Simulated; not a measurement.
# N4Be4Ca2, PBEsol: a self-consistent calculation at fixed positions

Program: an electronic-structure code (development build), plane waves with its own PAW datasets. The cell is strained, with displaced atoms. It was generated, and needn't be a real material. It carries a charge of -1 e.

## Input

Lengths are in Å, energies in eV and positions fractional. Keys for the starting density, mixing and convergence are left out.

```yaml
crystal:
  lattice:
    - [-2.808103, 2.734447, 3.38012]
    - [2.915079, -2.786531, 3.508703]
    - [2.737752, 2.71618, -3.422224]
  atoms:
    - { symbol: "N", position: [0.392048, 0.849987, 0.175113] }
    - { symbol: "N", position: [0.76863, 0.668023, 0.495854] }
    - { symbol: "N", position: [0.728857, 0.19029, 0.903992] }
    - { symbol: "N", position: [0.163969, 0.330331, 0.455323] }
    - { symbol: Be, position: [0.879078, 0.387321, 0.290339] }
    - { symbol: Be, position: [0.367971, 0.135357, 0.522825] }
    - { symbol: Be, position: [0.160408, 0.62361, 0.784825] }
    - { symbol: Be, position: [0.566678, 0.893032, 0.480485] }
    - { symbol: Ca, position: [0.284369, 0.264554, 0.015534] }
    - { symbol: Ca, position: [0.78383, 0.744919, 0.020556] }
kpoints:
  mp_grid: { grid: [4, 4, 5], shift: [0.5, 0.0, 0.0] }
magnetization:
  spin_polarized: false
scf:
  occupations: { method: fermi_dirac, width: 0.051 }
  lower_state_search: "off"
hamiltonian:
  pseudopotentials: { kind: paw }
  xc: pbesol
total_charge: -1
basis:
  ecutwfc: 420
```

## Result

- Free energy: -5460.0724 eV per cell, -546.0072 eV per atom (its zero depends on the PAW datasets)
- Energy extrapolated to zero smearing: -5460.0646 eV per cell
- Valence electrons: 49
- k-points at the start of the run: 40
- Spin: not polarised

Electrons near each atom are the smooth valence density's integral over a sphere (radii in Å: N 1.02, Be 1.31, Ca 1.40). The spheres may overlap, only waves up to 11 Å⁻¹ are summed, and the values aren't ionic charges.

| Atom | Electrons |
|---|---|
| N 1 | 5.25 |
| N 2 | 4.91 |
| N 3 | 5.00 |
| N 4 | 5.10 |
| Be 5 | 4.56 |
| Be 6 | 3.25 |
| Be 7 | 3.39 |
| Be 8 | 4.82 |
| Ca 9 | 8.76 |
| Ca 10 | 8.70 |

Long-wave Fourier components of the smooth valence density, as the integral over the cell of the density times exp(-iG·r), in electrons:

| h k l | d, Å | Re | Im |
|---|---|---|---|
| 0 1 0 | 4.434 | -1.01 | -0.56 |
| 0 1 -1 | 4.304 | 0.71 | -0.90 |
| 1 0 -1 | 4.304 | 0.71 | -0.27 |
| 1 0 0 | 4.243 | -1.61 | 1.65 |
| 1 -1 0 | 3.972 | 8.69 | 0.72 |
| 0 0 1 | 3.874 | 8.77 | -4.14 |
| 1 1 -1 | 3.443 | 5.44 | 0.50 |
| 1 -1 -1 | 2.825 | 1.29 | -1.05 |
| 1 -1 1 | 2.724 | 2.96 | -2.12 |
| 0 2 -1 | 2.644 | -14.7 | -1.03 |
| 1 1 0 | 2.587 | -13.3 | -0.74 |
| 2 0 -1 | 2.561 | -10.3 | 7.40 |
| 1 1 -2 | 2.560 | -11.2 | 0.58 |
| 1 -2 0 | 2.405 | -8.33 | -0.41 |

This state isn't known to be the ground state.
